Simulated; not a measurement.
# O2CN2H2, HSE06: a self-consistent calculation at fixed positions

Program: an electronic-structure code (development build), plane waves with its own PAW datasets. The system is an isolated atom, molecule or cluster in a periodic box.

## Input

Lengths are in Å, energies in eV and positions fractional. Keys for the starting density, mixing and convergence are left out.

```yaml
crystal:
  lattice:
    - [10.618969, 0.0, 0.0]
    - [0.0, 11.990844, 0.0]
    - [0.0, 0.0, 10.299329]
  atoms:
    - { symbol: O, position: [0.480353287, 0.337449529, 0.542445668] }
    - { symbol: C, position: [0.412459634, 0.405012248, 0.488330618] }
    - { symbol: O, position: [0.383885919, 0.505328767, 0.559738662] }
    - { symbol: "N", position: [0.466312263, 0.579118551, 0.531006296] }
    - { symbol: "N", position: [0.554482848, 0.601035822, 0.607129291] }
    - { symbol: H, position: [0.381044973, 0.387092176, 0.392870709] }
    - { symbol: H, position: [0.618955027, 0.662550471, 0.58240949] }
kpoints:
  mp_grid: { grid: [1, 1, 1], shift: [0, 0, 0] }
magnetization:
  spin_polarized: false
scf:
  occupations: { method: fermi_dirac }
hamiltonian:
  pseudopotentials: { kind: paw }
  xc: hse06
basis:
  ecutwfc: 420
```

## Result

- Free energy: -2178.9071 eV per cell, -311.2724 eV per atom (its zero depends on the PAW datasets)
- Valence electrons: 28
- k-points at the start of the run: 1
- Spin: not polarised

Electrons near each atom are the smooth valence density's integral over a sphere (radii in Å: O 0.95, C 1.06, N 1.02, H 0.66). The spheres may overlap, only waves up to 11 Å⁻¹ are summed, and the values aren't ionic charges.

| Atom | Electrons |
|---|---|
| O 1 | 5.91 |
| C 2 | 5.15 |
| O 3 | 6.13 |
| N 4 | 5.89 |
| N 5 | 5.47 |
| H 6 | 0.90 |
| H 7 | 0.91 |

Long-wave Fourier components of the smooth valence density, as its integral over the cell times exp(-iG·r), in electrons:

| h k l | d, Å | Re | Im |
|---|---|---|---|
| 0 1 0 | 11.991 | -21.5 | -1.60 |
| 1 0 0 | 10.619 | -24.1 | -5.95 |
| 0 0 1 | 10.299 | -24.8 | 7.39 |
| 1 1 0 | 7.950 | 15.5 | 6.95 |
| 1 -1 0 | 7.950 | 21.0 | 3.89 |
| 0 1 1 | 7.813 | 17.3 | -3.73 |
| 0 1 -1 | 7.813 | 20.7 | 7.82 |
| 1 0 1 | 7.393 | 21.4 | -0.73 |
| 1 0 -1 | 7.393 | 21.4 | 12.2 |
| 1 1 1 | 6.293 | -12.9 | -2.67 |
| 1 1 -1 | 6.293 | -14.9 | -11.6 |
| 1 -1 1 | 6.293 | -20.1 | 2.26 |
| 1 -1 -1 | 6.293 | -16.8 | -8.75 |
| 0 2 0 | 5.995 | 7.75 | -0.40 |

This state isn't known to be the ground state.
